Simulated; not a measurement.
# I, r2SCAN: a self-consistent calculation at fixed positions

Program: an electronic-structure code (development build), plane waves with its own PAW datasets. The system is an isolated atom, molecule or cluster in a periodic box.

## Input

Lengths are in Å, energies in eV and positions fractional. Keys for the starting density, mixing and convergence are left out.

```yaml
crystal:
  lattice:
    - [8.706696, 0.0, 0.0]
    - [0.0, 9.085937, 0.0]
    - [0.0, 0.0, 8.710219]
  atoms:
    - { symbol: I, position: [0.5, 0.5, 0.5], spin: 1.0 }
kpoints:
  mp_grid: { grid: [1, 1, 1], shift: [0.0, 0.0, 0.0] }
magnetization:
  spin_polarized: true
scf:
  occupations: { method: gaussian, width: 0.1547 }
hamiltonian:
  pseudopotentials: { kind: paw }
  xc: r2scan
basis:
  ecutwfc: 500
```

## Result

- Free energy: -7526.7645 eV per cell, -7526.7645 eV per atom (its zero depends on the PAW datasets)
- Energy extrapolated to zero smearing: -7526.7643 eV per cell
- Valence electrons: 17
- k-points at the start of the run: 1 (the crystal's symmetry wasn't imposed)
- Spin: collinear
- Total spin moment of the cell: about 1.0 μB

Electrons near each atom are the smooth valence density's integral over a sphere (radii in Å: I 1.40). The spheres may overlap, only waves up to 11 Å⁻¹ are summed, and the values aren't ionic charges. The spin moments are the program's own, from other spheres that don't overlap.

| Atom | Electrons | Spin moment, μB |
|---|---|---|
| I 1 | 14.89 | 1.00 |

Long-wave Fourier components of the smooth valence density, as its integral over the cell times exp(-iG·r), in electrons:

| h k l | d, Å | Re | Im |
|---|---|---|---|
| 0 1 0 | 9.086 | -15.9 | 0.00 |
| 0 0 1 | 8.710 | -15.8 | 0.00 |
| 1 0 0 | 8.707 | -15.8 | 0.00 |
| 0 1 1 | 6.288 | 14.7 | 0.00 |
| 0 1 -1 | 6.288 | 14.9 | 0.00 |
| 1 1 0 | 6.286 | 14.7 | 0.00 |
| 1 -1 0 | 6.286 | 14.9 | 0.00 |
| 1 0 1 | 6.158 | 14.8 | 0.00 |
| 1 0 -1 | 6.158 | 14.6 | 0.00 |
| 1 1 1 | 5.097 | -13.8 | 0.00 |
| 1 1 -1 | 5.097 | -13.7 | 0.00 |
| 1 -1 1 | 5.097 | -14.1 | 0.00 |
| 1 -1 -1 | 5.097 | -13.7 | 0.00 |
| 0 2 0 | 4.543 | 13.1 | 0.00 |

This state isn't known to be the ground state.
